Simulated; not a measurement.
# Ti2Ga2Nd2, PBE: a self-consistent calculation at fixed positions

Program: an electronic-structure code (development build), plane waves with its own PAW datasets. The cell is a known structure type with other elements put in, at an estimated volume. It was generated, and needn't be a real material.

## Input

Lengths are in Å, energies in eV and positions fractional. Keys for the starting density, mixing and convergence are left out.

```yaml
crystal:
  lattice:
    - [4.138947, 0.0, 0.0]
    - [0.0, 4.138947, 0.0]
    - [0.0, 0.0, 7.891189]
  atoms:
    - { symbol: Ti, position: [0.75, 0.25, 0.0] }
    - { symbol: Ti, position: [0.25, 0.75, 0.0] }
    - { symbol: Ga, position: [0.25, 0.25, 0.225] }
    - { symbol: Ga, position: [0.75, 0.75, 0.775] }
    - { symbol: Nd, position: [0.25, 0.25, 0.652] }
    - { symbol: Nd, position: [0.75, 0.75, 0.348] }
kpoints:
  mp_grid: { grid: [4, 4, 3], shift: [0.0, 0.0, 0.0] }
magnetization:
  spin_polarized: false
scf:
  occupations: { method: methfessel_paxton, width: 0.2772 }
  lower_state_search: "off"
hamiltonian:
  pseudopotentials: { kind: paw }
  xc: pbe
basis:
  ecutwfc: 420
```

## Result

- Free energy: -27225.5803 eV per cell, -4537.5967 eV per atom (its zero depends on the PAW datasets)
- Energy extrapolated to zero smearing: -27225.5237 eV per cell
- Valence electrons: 78
- k-points at the start of the run: 12
- Spin: not polarised

Electrons near each atom are the smooth valence density's integral over a sphere (radii in Å: Ti 1.40, Ga 1.40, Nd 1.40). The spheres may overlap, only waves up to 11 Å⁻¹ are summed, and the values aren't ionic charges.

| Atom | Electrons |
|---|---|
| Ti 1 | 10.87 |
| Ti 2 | 10.87 |
| Ga 3 | 12.21 |
| Ga 4 | 12.21 |
| Nd 5 | 11.55 |
| Nd 6 | 11.55 |

Long-wave Fourier components of the smooth valence density, as its integral over the cell times exp(-iG·r), in electrons:

| h k l | d, Å | Re | Im |
|---|---|---|---|
| 0 0 1 | 7.891 | 11.7 | 0.00 |
| 0 0 2 | 3.946 | -8.24 | 0.00 |
| 0 1 1 | 3.665 | -6.63 | 0.00 |
| 0 1 -1 | 3.665 | 6.63 | 0.00 |
| 1 0 1 | 3.665 | -6.63 | 0.00 |
| 1 0 -1 | 3.665 | 6.63 | 0.00 |
| 1 1 0 | 2.927 | -16.4 | 0.00 |
| 1 -1 0 | 2.927 | 16.4 | 0.00 |
| 0 1 2 | 2.856 | -16.9 | 0.00 |
| 0 1 -2 | 2.856 | 16.9 | 0.00 |
| 1 0 2 | 2.856 | -16.9 | 0.00 |
| 1 0 -2 | 2.856 | 16.9 | 0.00 |
| 1 1 1 | 2.744 | 17.4 | 0.00 |
| 1 1 -1 | 2.744 | 17.4 | 0.00 |

This state isn't known to be the ground state.
